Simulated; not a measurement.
# Pb2Zn4, r2SCAN: a self-consistent calculation at fixed positions

Program: an electronic-structure code (development build), plane waves with its own PAW datasets. The cell is a known structure type with other elements put in, then strained and with its atoms displaced. It was generated, and needn't be a real material.

## Input

Lengths are in Å, energies in eV and positions fractional. Keys for the starting density, mixing and convergence are left out.

```yaml
crystal:
  lattice:
    - [-2.264381, 3.878793, 3.782497]
    - [4.638142, 0.031595, 0.03535]
    - [2.315916, 3.852789, -3.725082]
  atoms:
    - { symbol: Pb, position: [0.264933, 0.036328, 0.216012] }
    - { symbol: Pb, position: [0.71564, 0.92098, 0.815221] }
    - { symbol: Zn, position: [0.28914, 0.331062, 0.5602] }
    - { symbol: Zn, position: [0.921547, 0.326845, 0.259402] }
    - { symbol: Zn, position: [0.772252, 0.623789, 0.457466] }
    - { symbol: Zn, position: [0.075938, 0.704624, 0.795661] }
kpoints:
  mp_grid: { grid: [4, 5, 4], shift: [0.5, 0.0, 0.5] }
magnetization:
  spin_polarized: false
scf:
  occupations: { method: fermi_dirac }
  lower_state_search: "off"
hamiltonian:
  pseudopotentials: { kind: paw }
  xc: r2scan
basis:
  ecutwfc: 500
```

## Result

- Free energy: -37142.8869 eV per cell, -6190.4812 eV per atom (its zero depends on the PAW datasets)
- Energy extrapolated to zero smearing: -37142.8509 eV per cell
- Valence electrons: 76
- k-points at the start of the run: 40
- Spin: not polarised

Electrons near each atom are the smooth valence density's integral over a sphere (radii in Å: Pb 1.40, Zn 1.40). The spheres may overlap, only waves up to 11 Å⁻¹ are summed, and the values aren't ionic charges.

| Atom | Electrons |
|---|---|
| Pb 1 | 12.00 |
| Pb 2 | 11.96 |
| Zn 3 | 11.20 |
| Zn 4 | 11.24 |
| Zn 5 | 11.26 |
| Zn 6 | 11.26 |

Long-wave Fourier components of the smooth valence density, as its integral over the cell times exp(-iG·r), in electrons:

| h k l | d, Å | Re | Im |
|---|---|---|---|
| 1 0 0 | 5.439 | 14.1 | 0.16 |
| 0 0 1 | 5.359 | -10.8 | 0.00 |
| 0 1 1 | 4.000 | -2.98 | 6.35 |
| 0 1 0 | 3.977 | -1.09 | 1.43 |
| 1 -1 0 | 3.954 | 4.29 | -7.10 |
| 1 -1 -1 | 3.924 | -5.85 | -0.19 |
| 1 0 1 | 3.865 | -1.08 | -2.82 |
| 1 0 -1 | 3.771 | 4.47 | 2.03 |
| 1 1 1 | 2.799 | -20.4 | 1.95 |
| 1 1 0 | 2.773 | -17.3 | -0.88 |
| 0 1 2 | 2.759 | -26.3 | -0.76 |
| 2 -1 0 | 2.749 | -21.9 | -5.85 |
| 1 -1 1 | 2.746 | -16.9 | 7.31 |
| 0 1 -1 | 2.736 | 27.3 | 3.96 |

This state isn't known to be the ground state.
